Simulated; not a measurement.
# Si3Rh3Dy3, r2SCAN +U: a self-consistent calculation at fixed positions

Program: an electronic-structure code (development build), plane waves with its own PAW datasets. The cell is a known structure type with other elements put in, at an estimated volume. It was generated, and needn't be a real material.

## Input

Lengths are in Å, energies in eV and positions fractional. Keys for the starting density, mixing and convergence are left out.

```yaml
crystal:
  lattice:
    - [7.167011, 0.0, 0.0]
    - [-3.583505, 6.206814, 0.0]
    - [0.0, 0.0, 3.723583]
  atoms:
    - { symbol: Si, position: [0.245, 0.0, 0.0] }
    - { symbol: Si, position: [0.755, 0.755, 0.0] }
    - { symbol: Si, position: [0.0, 0.245, 0.0] }
    - { symbol: Rh, position: [0.0, 0.0, 0.5] }
    - { symbol: Rh, position: [0.3333, 0.6667, 0.0] }
    - { symbol: Rh, position: [0.6667, 0.3333, 0.0] }
    - { symbol: Dy, position: [0.585, 0.0, 0.5] }
    - { symbol: Dy, position: [0.415, 0.415, 0.5] }
    - { symbol: Dy, position: [0.0, 0.585, 0.5] }
kpoints:
  mp_grid: { grid: [3, 3, 5], shift: [0.0, 0.0, 0.0] }
magnetization:
  spin_polarized: false
scf:
  occupations: { method: fermi_dirac, width: 0.0257 }
hamiltonian:
  pseudopotentials: { kind: paw }
  xc: r2scan
  hubbard:
    projectors: all-electron-ortho-atomic
    sites:
      - { species: Dy, l: f, u: 6.01, j: 0.59 }
      - { species: Rh, l: d, u: 1.99, j: 0.67 }
basis:
  ecutwfc: 500
```

## Result

- Free energy: -53003.2915 eV per cell, -5889.2546 eV per atom (its zero depends on the PAW datasets)
- Energy extrapolated to zero smearing: -53003.2688 eV per cell
- Valence electrons: 123
- k-points at the start of the run: 23 (the crystal's symmetry wasn't imposed)
- Spin: not polarised

Electrons near each atom are the smooth valence density's integral over a sphere (radii in Å: Si 1.40, Rh 1.40, Dy 1.40). The spheres may overlap, only waves up to 11 Å⁻¹ are summed, and the values aren't ionic charges.

| Atom | Electrons |
|---|---|
| Si 1 | 3.30 |
| Si 2 | 3.30 |
| Si 3 | 3.30 |
| Rh 4 | 16.53 |
| Rh 5 | 16.47 |
| Rh 6 | 16.47 |
| Dy 7 | 17.94 |
| Dy 8 | 17.94 |
| Dy 9 | 17.94 |

Eigenvalues of the Hubbard occupation matrices (for one spin):

- Rh 4 4d: 0.76 0.76 0.88 0.88 0.93
- Rh 5 4d: 0.81 0.83 0.83 0.89 0.89
- Rh 6 4d: 0.81 0.83 0.84 0.89 0.89
- Dy 7 4f: 0.01 0.01 0.69 1.00 1.00 1.00 1.00
- Dy 8 4f: 0.01 0.01 0.69 1.00 1.00 1.00 1.00
- Dy 9 4f: 0.01 0.01 0.69 1.00 1.00 1.00 1.00

Long-wave Fourier components of the smooth valence density, as its integral over the cell times exp(-iG·r), in electrons:

| h k l | d, Å | Re | Im |
|---|---|---|---|
| 0 1 0 | 6.207 | -9.49 | 0.00 |
| 1 0 0 | 6.207 | -9.49 | 0.00 |
| 1 -1 0 | 6.207 | -9.50 | 0.00 |
| 0 0 1 | 3.724 | -25.4 | 0.00 |
| 1 1 0 | 3.583 | 17.7 | 23.7 |
| 1 -2 0 | 3.583 | 17.8 | 23.6 |
| 2 -1 0 | 3.583 | 17.8 | -23.7 |
| 0 1 1 | 3.193 | -12.0 | 0.01 |
| 0 1 -1 | 3.193 | -12.0 | -0.01 |
| 1 0 1 | 3.193 | -12.0 | 0.00 |
| 1 0 -1 | 3.193 | -12.0 | 0.01 |
| 1 -1 1 | 3.193 | -12.0 | 0.00 |
| 1 -1 -1 | 3.193 | -12.0 | -0.01 |
| 0 2 0 | 3.103 | 24.1 | -0.03 |

A later search on this cell and these settings reached a state 7.7 meV per atom lower, so the state above isn't the ground state.
